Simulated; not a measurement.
# Se2LiVCo2I4, BLYP: a self-consistent calculation at fixed positions

Program: an electronic-structure code (development build), plane waves with its own PAW datasets. The cell is a stack of two films. It was generated, and needn't be a real material.

## Input

Lengths are in Å, energies in eV and positions fractional. Keys for the starting density, mixing and convergence are left out.

```yaml
crystal:
  lattice:
    - [6.321475, -0.000363, 0.015346]
    - [0.000208, -3.600871, -0.013753]
    - [0.025956, 0.040563, 10.62677]
  atoms:
    - { symbol: Se, position: [0.319081, 0.37232, 0.130984] }
    - { symbol: Se, position: [0.844146, 0.894368, 0.208701] }
    - { symbol: Li, position: [0.578995, 0.901608, 0.049483] }
    - { symbol: V, position: [0.097069, 0.903039, 0.05295] }
    - { symbol: Co, position: [0.361576, 0.345585, 0.563434] }
    - { symbol: Co, position: [0.35624, 0.861753, 0.903752] }
    - { symbol: I, position: [0.601262, 0.361628, 0.342499] }
    - { symbol: I, position: [0.60136, 0.833622, 0.67478] }
    - { symbol: I, position: [0.110645, 0.859537, 0.453371] }
    - { symbol: I, position: [0.113348, 0.353902, 0.787149] }
kpoints:
  mp_grid: { grid: [3, 5, 2], shift: [0.0, 0.0, 0.5] }
magnetization:
  spin_polarized: false
scf:
  occupations: { method: fermi_dirac, width: 0.0714 }
  lower_state_search: "off"
hamiltonian:
  pseudopotentials: { kind: paw }
  xc: blyp
basis:
  ecutwfc: 420
```

## Result

- Free energy: -54472.7926 eV per cell, -5447.2793 eV per atom (its zero depends on the PAW datasets)
- Energy extrapolated to zero smearing: -54472.6894 eV per cell
- Valence electrons: 150
- k-points at the start of the run: 15
- Spin: not polarised

Electrons near each atom are the smooth valence density's integral over a sphere (radii in Å: Se 1.40, Li 1.40, V 1.40, Co 1.39, I 1.40). The spheres may overlap, only waves up to 11 Å⁻¹ are summed, and the values aren't ionic charges.

| Atom | Electrons |
|---|---|
| Se 1 | 15.17 |
| Se 2 | 15.20 |
| Li 3 | 3.15 |
| V 4 | 12.35 |
| Co 5 | 16.46 |
| Co 6 | 16.55 |
| I 7 | 15.12 |
| I 8 | 15.12 |
| I 9 | 15.13 |
| I 10 | 15.11 |

Long-wave Fourier components of the smooth valence density, as its integral over the cell times exp(-iG·r), in electrons:

| h k l | d, Å | Re | Im |
|---|---|---|---|
| 0 0 1 | 10.626 | -0.79 | -3.41 |
| 1 0 0 | 6.321 | -11.9 | -32.5 |
| 1 0 1 | 5.444 | 26.8 | -19.8 |
| 1 0 -1 | 5.421 | -8.19 | -3.50 |
| 0 0 2 | 5.313 | -1.08 | -10.1 |
| 1 0 2 | 4.077 | -0.21 | -25.7 |
| 1 0 -2 | 4.058 | -2.02 | -34.8 |
| 0 1 0 | 3.601 | 10.3 | 5.49 |
| 0 0 3 | 3.542 | -12.0 | -4.03 |
| 0 1 -1 | 3.418 | 15.8 | 12.2 |
| 0 1 1 | 3.402 | 9.26 | 9.04 |
| 2 0 0 | 3.161 | -3.22 | -6.34 |
| 1 1 0 | 3.129 | 1.68 | 19.1 |
| 1 -1 0 | 3.129 | 25.6 | -1.10 |

This state isn't known to be the ground state.
